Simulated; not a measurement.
# Ba2ZnCu2, r2SCAN: a self-consistent calculation at fixed positions

Program: an electronic-structure code (development build), plane waves with its own PAW datasets. The cell is a known structure type with other elements put in, at an estimated volume. It was generated, and needn't be a real material.

## Input

Lengths are in Å, energies in eV and positions fractional. Keys for the starting density, mixing and convergence are left out.

```yaml
crystal:
  lattice:
    - [0.0, 4.295306, 0.0]
    - [4.295306, 0.0, 0.0]
    - [2.147653, 2.147653, -6.752797]
  atoms:
    - { symbol: Ba, position: [0.3443, 0.3443, 0.3114] }
    - { symbol: Ba, position: [0.6557, 0.6557, 0.6886] }
    - { symbol: Zn, position: [0.0, 0.0, 0.0] }
    - { symbol: Cu, position: [0.1411, 0.1411, 0.7178] }
    - { symbol: Cu, position: [0.8589, 0.8589, 0.2822] }
kpoints:
  mp_grid: { grid: [5, 5, 3], shift: [0.5, 0.5, 0.5] }
magnetization:
  spin_polarized: false
scf:
  occupations: { method: fermi_dirac, width: 0.0768 }
  lower_state_search: "off"
hamiltonian:
  pseudopotentials: { kind: paw }
  xc: r2scan
basis:
  ecutwfc: 500
```

## Result

- Free energy: -28513.0671 eV per cell, -5702.6134 eV per atom (its zero depends on the PAW datasets)
- Energy extrapolated to zero smearing: -28513.0472 eV per cell
- Valence electrons: 70
- k-points at the start of the run: 24
- Spin: not polarised

Electrons near each atom are the smooth valence density's integral over a sphere (radii in Å: Ba 1.40, Zn 1.40, Cu 1.40). The spheres may overlap, only waves up to 11 Å⁻¹ are summed, and the values aren't ionic charges.

| Atom | Electrons |
|---|---|
| Ba 1 | 7.50 |
| Ba 2 | 7.50 |
| Zn 3 | 12.45 |
| Cu 4 | 19.06 |
| Cu 5 | 19.06 |

Long-wave Fourier components of the smooth valence density, as its integral over the cell times exp(-iG·r), in electrons:

| h k l | d, Å | Re | Im |
|---|---|---|---|
| 0 0 1 | 6.753 | -1.98 | 0.00 |
| 0 1 0 | 4.093 | 24.5 | 0.00 |
| 0 1 1 | 4.093 | 24.5 | 0.00 |
| 1 0 0 | 4.093 | 24.5 | 0.00 |
| 1 0 1 | 4.093 | 24.5 | 0.00 |
| 0 0 2 | 3.376 | -25.2 | 0.00 |
| 0 1 2 | 3.108 | -10.6 | 0.00 |
| 0 1 -1 | 3.108 | -10.6 | 0.00 |
| 1 0 2 | 3.108 | -10.6 | 0.00 |
| 1 0 -1 | 3.108 | -10.6 | 0.00 |
| 1 1 1 | 3.037 | 44.8 | 0.00 |
| 1 -1 0 | 3.037 | 44.8 | 0.00 |
| 1 1 0 | 2.770 | 0.10 | 0.00 |
| 1 1 2 | 2.770 | 0.10 | 0.00 |

This state isn't known to be the ground state.
